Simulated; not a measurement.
# ClLuO4Bi2, HSE06: a self-consistent calculation at fixed positions

Program: an electronic-structure code (development build), plane waves with its own PAW datasets. The cell is strained, with displaced atoms. It was generated, and needn't be a real material.

## Input

Lengths are in Å, energies in eV and positions fractional. Keys for the starting density, mixing and convergence are left out.

```yaml
crystal:
  lattice:
    - [3.866294, 0.161099, 0.025089]
    - [0.161099, 3.842607, -0.028838]
    - [0.058117, -0.0668, 8.917281]
  atoms:
    - { symbol: Cl, position: [0.985428, 0.979988, 0.509464] }
    - { symbol: Lu, position: [0.024984, 0.027725, 0.981963] }
    - { symbol: O, position: [0.477964, 0.996825, 0.864638] }
    - { symbol: O, position: [0.005103, 0.4935, 0.845723] }
    - { symbol: O, position: [0.509391, 0.022325, 0.149968] }
    - { symbol: O, position: [0.99038, 0.483403, 0.14667] }
    - { symbol: Bi, position: [0.508289, 0.47518, 0.72282] }
    - { symbol: Bi, position: [0.518256, 0.50438, 0.288198] }
kpoints:
  mp_grid: { grid: [3, 3, 1], shift: [0, 0, 0] }
magnetization:
  spin_polarized: false
scf:
  occupations: { method: fermi_dirac }
hamiltonian:
  pseudopotentials: { kind: paw }
  xc: hse06
basis:
  ecutwfc: 420
```

## Result

The hybrid ran on the mesh above. Its free energy and density were then corrected to a 5×5×2 mesh, by adding the change that a PBE run showed between the two meshes.

- Free energy: -42886.5026 eV per cell, -5360.8128 eV per atom (its zero depends on the PAW datasets)
- Valence electrons: 86
- k-points at the start of the run: 5
- Spin: not polarised

Electrons near each atom are the smooth valence density's integral over a sphere (radii in Å: Cl 1.28, Lu 1.40, O 0.95, Bi 1.40). The spheres may overlap, only waves up to 11 Å⁻¹ are summed, and the values aren't ionic charges.

| Atom | Electrons |
|---|---|
| Cl 1 | 6.22 |
| Lu 2 | 23.10 |
| O 3 | 5.78 |
| O 4 | 5.78 |
| O 5 | 5.68 |
| O 6 | 5.69 |
| Bi 7 | 12.66 |
| Bi 8 | 12.64 |

Long-wave Fourier components of the smooth valence density, as its integral over the cell times exp(-iG·r), in electrons:

| h k l | d, Å | Re | Im |
|---|---|---|---|
| 0 0 1 | 8.916 | 25.6 | 2.97 |
| 0 0 2 | 4.458 | -0.13 | 5.29 |
| 1 0 0 | 3.856 | 4.64 | -1.25 |
| 0 1 0 | 3.832 | 4.55 | -5.35 |
| 1 0 1 | 3.557 | 19.6 | -1.15 |
| 0 1 -1 | 3.541 | 17.2 | -6.29 |
| 1 0 -1 | 3.521 | 15.6 | -6.44 |
| 0 1 1 | 3.501 | 19.3 | -2.44 |
| 0 0 3 | 2.972 | 4.97 | 5.89 |
| 1 0 2 | 2.937 | 34.5 | -1.30 |
| 0 1 -2 | 2.929 | 35.1 | -3.83 |
| 1 0 -2 | 2.896 | 30.8 | -5.47 |
| 0 1 2 | 2.884 | 33.1 | 1.54 |
| 1 1 0 | 2.839 | 16.2 | -5.61 |

This state isn't known to be the ground state.
